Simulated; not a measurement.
# Rb3Au3Sb2, PBE with spin-orbit coupling: a self-consistent calculation at fixed positions

Program: an electronic-structure code (development build), plane waves with its own PAW datasets. The cell matches entry 1510512 of the Crystallography Open Database, at 1.029 times its volume per atom.

## Input

Lengths are in Å, energies in eV and positions fractional. Keys for the starting density, mixing and convergence are left out.

```yaml
crystal:
  lattice:
    - [3.251883, 5.632424, 0.0]
    - [-3.251883, 5.632424, 0.0]
    - [-3.251883, 1.877471, 7.298188]
  atoms:
    - { symbol: Rb, position: [0.5, 0.0, 0.5] }
    - { symbol: Rb, position: [0.0813, 0.8374, 0.2439] }
    - { symbol: Rb, position: [0.9187, 0.1626, 0.7561] }
    - { symbol: Au, position: [0.5, 0.5, 0.0] }
    - { symbol: Au, position: [0.0, 0.5, 0.0] }
    - { symbol: Au, position: [0.5, 0.0, 0.0] }
    - { symbol: Sb, position: [0.2471, 0.5058, 0.7413] }
    - { symbol: Sb, position: [0.7529, 0.4942, 0.2587] }
kpoints:
  mp_grid: { grid: [4, 4, 3], shift: [0.0, 0.5, 0.5] }
magnetization:
  noncollinear: true
  spin_orbit: true
scf:
  occupations: { method: fermi_dirac }
hamiltonian:
  pseudopotentials: { kind: paw_fr }
  xc: pbe
basis:
  ecutwfc: 420
```

## Result

- Free energy: -62341.3830 eV per cell, -7792.6729 eV per atom (its zero depends on the PAW datasets)
- Energy extrapolated to zero smearing: -62341.3826 eV per cell
- Valence electrons: 114
- k-points at the start of the run: 16
- Spin: spinor wavefunctions, with every site's spin moment under 0.01 μB

Electrons near each atom are the smooth valence density's integral over a sphere (radii in Å: Rb 1.40, Au 1.40, Sb 1.40). The spheres may overlap, only waves up to 11 Å⁻¹ are summed, and the values aren't ionic charges.

| Atom | Electrons |
|---|---|
| Rb 1 | 7.44 |
| Rb 2 | 7.47 |
| Rb 3 | 7.47 |
| Au 4 | 17.83 |
| Au 5 | 17.83 |
| Au 6 | 17.83 |
| Sb 7 | 13.25 |
| Sb 8 | 13.25 |

Long-wave Fourier components of the smooth valence density, as its integral over the cell times exp(-iG·r), in electrons:

| h k l | d, Å | Re | Im |
|---|---|---|---|
| 0 0 1 | 7.298 | 43.9 | 0.00 |
| 0 1 1 | 5.455 | -10.8 | 0.00 |
| 1 0 0 | 5.455 | -10.8 | 0.00 |
| 1 1 0 | 5.455 | -10.8 | 0.00 |
| 0 1 0 | 5.008 | -27.0 | 0.00 |
| 1 0 -1 | 5.008 | -27.0 | 0.00 |
| 1 1 1 | 5.008 | -27.0 | 0.00 |
| 0 1 2 | 3.925 | 7.75 | 0.00 |
| 1 0 1 | 3.925 | 7.75 | 0.00 |
| 1 1 -1 | 3.925 | 7.75 | 0.00 |
| 0 0 2 | 3.649 | 15.0 | 0.00 |
| 1 1 2 | 3.457 | -24.1 | 0.00 |
| 0 1 -1 | 3.457 | -24.1 | 0.00 |
| 1 0 -2 | 3.457 | -24.1 | 0.00 |

This state isn't known to be the ground state.
